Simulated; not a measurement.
# Se4TiZrHoRh3B, a composed functional: a self-consistent calculation at fixed positions

Program: an electronic-structure code (development build), plane waves with its own PAW datasets. The cell is a stack of two films. It was generated, and needn't be a real material.

## Input

Lengths are in Å, energies in eV and positions fractional. Keys for the starting density, mixing and convergence are left out.

```yaml
crystal:
  lattice:
    - [3.874646, -0.013975, 0.003708]
    - [0.02157, -6.032533, -0.001667]
    - [0.00883, 0.002572, 9.383996]
  atoms:
    - { symbol: Se, position: [0.499801, 0.121507, 0.467222] }
    - { symbol: Se, position: [0.425071, 0.39396, 0.162024] }
    - { symbol: Ti, position: [0.464393, 0.735393, 0.3202] }
    - { symbol: Se, position: [0.013522, 0.562509, 0.469059] }
    - { symbol: Se, position: [0.020062, 0.929646, 0.144774] }
    - { symbol: Zr, position: [0.025923, 0.262606, 0.318831] }
    - { symbol: Ho, position: [0.062191, 0.629172, 0.725963] }
    - { symbol: Rh, position: [0.051231, 0.056987, 0.718861] }
    - { symbol: Rh, position: [0.640727, 0.374009, 0.882036] }
    - { symbol: Rh, position: [0.599953, 0.910974, 0.892433] }
    - { symbol: B, position: [0.53259, 0.070521, 0.701008] }
kpoints:
  mp_grid: { grid: [5, 3, 2], shift: [0.5, 0.5, 0.5] }
magnetization:
  spin_polarized: false
scf:
  occupations: { method: fermi_dirac }
  lower_state_search: "off"
hamiltonian:
  pseudopotentials: { kind: paw }
  xc: { exchange: rpw86, correlation: pbe }
basis:
  ecutwfc: 420
```

## Result

- Free energy: -59637.9431 eV per cell, -5421.6312 eV per atom (its zero depends on the PAW datasets)
- Energy extrapolated to zero smearing: -59637.4927 eV per cell
- Valence electrons: 163
- k-points at the start of the run: 15
- Spin: not polarised

Electrons near each atom are the smooth valence density's integral over a sphere (radii in Å: Se 1.40, Ti 1.40, Zr 1.40, Ho 1.40, Rh 1.40, B 1.15). The spheres may overlap, only waves up to 11 Å⁻¹ are summed, and the values aren't ionic charges.

| Atom | Electrons |
|---|---|
| Se 1 | 15.34 |
| Se 2 | 15.34 |
| Ti 3 | 10.83 |
| Se 4 | 15.58 |
| Se 5 | 15.07 |
| Zr 6 | 10.66 |
| Ho 7 | 19.21 |
| Rh 8 | 16.71 |
| Rh 9 | 16.02 |
| Rh 10 | 16.21 |
| B 11 | 3.33 |

Long-wave Fourier components of the smooth valence density, as its integral over the cell times exp(-iG·r), in electrons:

| h k l | d, Å | Re | Im |
|---|---|---|---|
| 0 0 1 | 9.384 | -4.32 | 7.82 |
| 0 1 0 | 6.032 | 2.90 | -2.33 |
| 0 1 -1 | 5.076 | 13.5 | -4.61 |
| 0 1 1 | 5.073 | -1.51 | 5.94 |
| 0 0 2 | 4.692 | -23.0 | 15.2 |
| 1 0 0 | 3.875 | 6.90 | -3.90 |
| 0 1 -2 | 3.705 | -3.16 | -2.65 |
| 0 1 2 | 3.703 | 2.26 | -11.8 |
| 1 0 1 | 3.584 | -25.6 | 25.4 |
| 1 0 -1 | 3.579 | -4.43 | -0.38 |
| 1 1 0 | 3.271 | 0.50 | 20.4 |
| 1 -1 0 | 3.249 | -7.33 | -12.3 |
| 0 0 3 | 3.128 | -25.1 | -18.7 |
| 1 1 1 | 3.090 | 20.6 | -7.30 |

This state isn't known to be the ground state.
